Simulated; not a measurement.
# BaGaSn, PBE: a self-consistent calculation at fixed positions

Program: an electronic-structure code (development build), plane waves with its own PAW datasets. The cell is a crystal's, with a point defect. It was generated, and needn't be a real material.

## Input

Lengths are in Å, energies in eV and positions fractional. Keys for the starting density, mixing and convergence are left out.

```yaml
crystal:
  lattice:
    - [4.450924, -0.039895, -0.057585]
    - [-2.260012, 3.83368, 0.036337]
    - [-0.066919, 0.010124, 5.060176]
  atoms:
    - { symbol: Ba, position: [0.000855, 0.999164, 0.020187] }
    - { symbol: Ga, position: [0.664072, 0.341897, 0.546854] }
    - { symbol: Sn, position: [0.302496, 0.650425, 0.461028] }
kpoints:
  mp_grid: { grid: [5, 5, 4], shift: [0.5, 0.0, 0.0] }
magnetization:
  spin_polarized: false
scf:
  occupations: { method: cold, width: 0.037 }
  lower_state_search: "off"
hamiltonian:
  pseudopotentials: { kind: paw }
  xc: pbe
basis:
  ecutwfc: 420
```

## Result

- Free energy: -15758.1160 eV per cell, -5252.7053 eV per atom (its zero depends on the PAW datasets)
- Energy extrapolated to zero smearing: -15758.1161 eV per cell
- Valence electrons: 37
- k-points at the start of the run: 51
- Spin: not polarised

Electrons near each atom are the smooth valence density's integral over a sphere (radii in Å: Ba 1.40, Ga 1.40, Sn 1.40). The spheres may overlap, only waves up to 11 Å⁻¹ are summed, and the values aren't ionic charges.

| Atom | Electrons |
|---|---|
| Ba 1 | 7.41 |
| Ga 2 | 12.17 |
| Sn 3 | 12.48 |

Long-wave Fourier components of the smooth valence density, as the integral over the cell of the density times exp(-iG·r), in electrons:

| h k l | d, Å | Re | Im |
|---|---|---|---|
| 0 0 1 | 5.059 | -15.2 | -0.31 |
| 1 -1 0 | 3.873 | -5.26 | -1.24 |
| 1 0 0 | 3.813 | -3.56 | -0.52 |
| 0 1 0 | 3.813 | -6.44 | -0.61 |
| 1 -1 -1 | 3.113 | 8.10 | 1.72 |
| 1 0 -1 | 3.076 | 14.9 | 1.26 |
| 0 1 1 | 3.050 | 16.9 | 0.14 |
| 0 1 -1 | 3.040 | 9.04 | 1.58 |
| 1 -1 1 | 3.040 | 16.0 | 0.86 |
| 1 0 1 | 3.015 | 6.30 | -1.12 |
| 0 0 2 | 2.529 | 15.0 | -1.87 |
| 2 -1 0 | 2.225 | 14.7 | 2.28 |
| 1 -2 0 | 2.224 | 14.9 | 0.84 |
| 1 1 0 | 2.190 | 14.4 | 1.42 |

This state isn't known to be the ground state.
